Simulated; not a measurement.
# Pb3La, r2SCAN: a self-consistent calculation at fixed positions

Program: an electronic-structure code (development build), plane waves with its own PAW datasets. The cell is a known structure type with other elements put in, at an estimated volume, with no exact symmetry. It was generated, and needn't be a real material.

## Input

Lengths are in Å, energies in eV and positions fractional. Keys for the starting density, mixing and convergence are left out.

```yaml
crystal:
  lattice:
    - [4.93703117, 0.0007465, -0.00302655]
    - [0.0007465, 4.93200855, 0.00186421]
    - [-0.00302655, 0.00186421, 4.93711536]
  atoms:
    - { symbol: Pb, position: [0.983426, 0.568377, 0.563558] }
    - { symbol: Pb, position: [0.55062, 0.961803, 0.483985] }
    - { symbol: Pb, position: [0.408522, 0.509751, 0.036805] }
    - { symbol: La, position: [0.951774, 0.054465, 0.972415] }
kpoints:
  mp_grid: { grid: [4, 4, 4], shift: [0.5, 0.0, 0.5] }
magnetization:
  spin_polarized: false
scf:
  occupations: { method: fermi_dirac, width: 0.1404 }
  lower_state_search: "off"
hamiltonian:
  pseudopotentials: { kind: paw }
  xc: r2scan
basis:
  ecutwfc: 500
```

## Result

- Free energy: -42028.5890 eV per cell, -10507.1473 eV per atom (its zero depends on the PAW datasets)
- Energy extrapolated to zero smearing: -42028.5190 eV per cell
- Valence electrons: 53
- k-points at the start of the run: 32
- Spin: not polarised

Electrons near each atom are the smooth valence density's integral over a sphere (radii in Å: Pb 1.40, La 1.40). The spheres may overlap, only waves up to 11 Å⁻¹ are summed, and the values aren't ionic charges.

| Atom | Electrons |
|---|---|
| Pb 1 | 12.16 |
| Pb 2 | 12.13 |
| Pb 3 | 12.09 |
| La 4 | 8.25 |

Long-wave Fourier components of the smooth valence density, as its integral over the cell times exp(-iG·r), in electrons:

| h k l | d, Å | Re | Im |
|---|---|---|---|
| 0 0 1 | 4.937 | -3.14 | 1.91 |
| 1 0 0 | 4.937 | -1.74 | 0.78 |
| 0 1 0 | 4.932 | -3.37 | 5.31 |
| 1 0 -1 | 3.493 | -0.78 | -13.3 |
| 0 1 1 | 3.491 | -5.73 | -7.54 |
| 1 1 0 | 3.490 | -4.38 | 7.51 |
| 1 0 1 | 3.489 | -3.62 | 0.06 |
| 1 -1 0 | 3.489 | -3.92 | 8.29 |
| 0 1 -1 | 3.488 | -4.15 | -5.38 |
| 1 -1 -1 | 2.851 | 17.6 | 8.38 |
| 1 1 -1 | 2.850 | 22.7 | 3.29 |
| 1 1 1 | 2.849 | 22.7 | -2.06 |
| 1 -1 1 | 2.847 | 22.3 | 3.25 |
| 0 0 2 | 2.469 | 17.7 | -4.82 |

This state isn't known to be the ground state.
